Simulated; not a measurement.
# V2Cl6, a composed functional: a self-consistent calculation at fixed positions

Program: an electronic-structure code (development build), plane waves with its own PAW datasets. The cell is strained, with displaced atoms. It was generated, and needn't be a real material.

## Input

Lengths are in Å, energies in eV and positions fractional. Keys for the starting density, mixing and convergence are left out.

```yaml
crystal:
  lattice:
    - [2.871658, 5.161307, -0.036758]
    - [-2.898508, 5.176809, -0.011341]
    - [-2.913994, 1.704068, 5.709041]
  atoms:
    - { symbol: V, position: [0.342609, 0.314029, 0.993379] }
    - { symbol: V, position: [0.661799, 0.676412, 0.011184] }
    - { symbol: Cl, position: [0.075034, 0.17572, 0.227053] }
    - { symbol: Cl, position: [0.733861, 0.853056, 0.221821] }
    - { symbol: Cl, position: [0.433615, 0.492637, 0.25176] }
    - { symbol: Cl, position: [0.910335, 0.839316, 0.752318] }
    - { symbol: Cl, position: [0.24486, 0.170318, 0.756116] }
    - { symbol: Cl, position: [0.591031, 0.497883, 0.763235] }
kpoints:
  mp_grid: { grid: [4, 4, 3], shift: [0.5, 0.5, 0.0] }
magnetization:
  spin_polarized: false
scf:
  occupations: { method: fermi_dirac }
  lower_state_search: "off"
hamiltonian:
  pseudopotentials: { kind: paw }
  xc: { exchange: { b88: 0.23, slater: 0.77 }, correlation: pbe }
basis:
  ecutwfc: 420
```

## Result

- Free energy: -11953.7449 eV per cell, -1494.2181 eV per atom (its zero depends on the PAW datasets)
- Energy extrapolated to zero smearing: -11953.5764 eV per cell
- Valence electrons: 68
- k-points at the start of the run: 24
- Spin: not polarised

Electrons near each atom are the smooth valence density's integral over a sphere (radii in Å: V 1.40, Cl 1.28). The spheres may overlap, only waves up to 11 Å⁻¹ are summed, and the values aren't ionic charges.

| Atom | Electrons |
|---|---|
| V 1 | 12.27 |
| V 2 | 12.31 |
| Cl 3 | 6.18 |
| Cl 4 | 6.29 |
| Cl 5 | 6.15 |
| Cl 6 | 6.14 |
| Cl 7 | 6.20 |
| Cl 8 | 6.16 |

Long-wave Fourier components of the smooth valence density, as the integral over the cell of the density times exp(-iG·r), in electrons:

| h k l | d, Å | Re | Im |
|---|---|---|---|
| 0 0 1 | 5.704 | 24.8 | -0.14 |
| 1 1 0 | 4.961 | -11.3 | -0.58 |
| 0 1 1 | 4.847 | -7.65 | -0.29 |
| 1 0 0 | 4.807 | -11.8 | 1.28 |
| 1 1 1 | 4.406 | -12.5 | -0.91 |
| 1 0 -1 | 4.357 | -11.7 | -0.23 |
| 0 1 0 | 4.343 | -8.09 | -1.17 |
| 1 1 -1 | 3.311 | -9.07 | -0.44 |
| 0 1 2 | 3.269 | -5.14 | -1.07 |
| 1 0 1 | 3.239 | -8.01 | 1.42 |
| 1 2 1 | 2.965 | 5.06 | 0.76 |
| 2 1 0 | 2.951 | 6.16 | 0.15 |
| 1 -1 -1 | 2.885 | 6.96 | -0.64 |
| 0 0 2 | 2.852 | -2.93 | -1.55 |

This state isn't known to be the ground state.
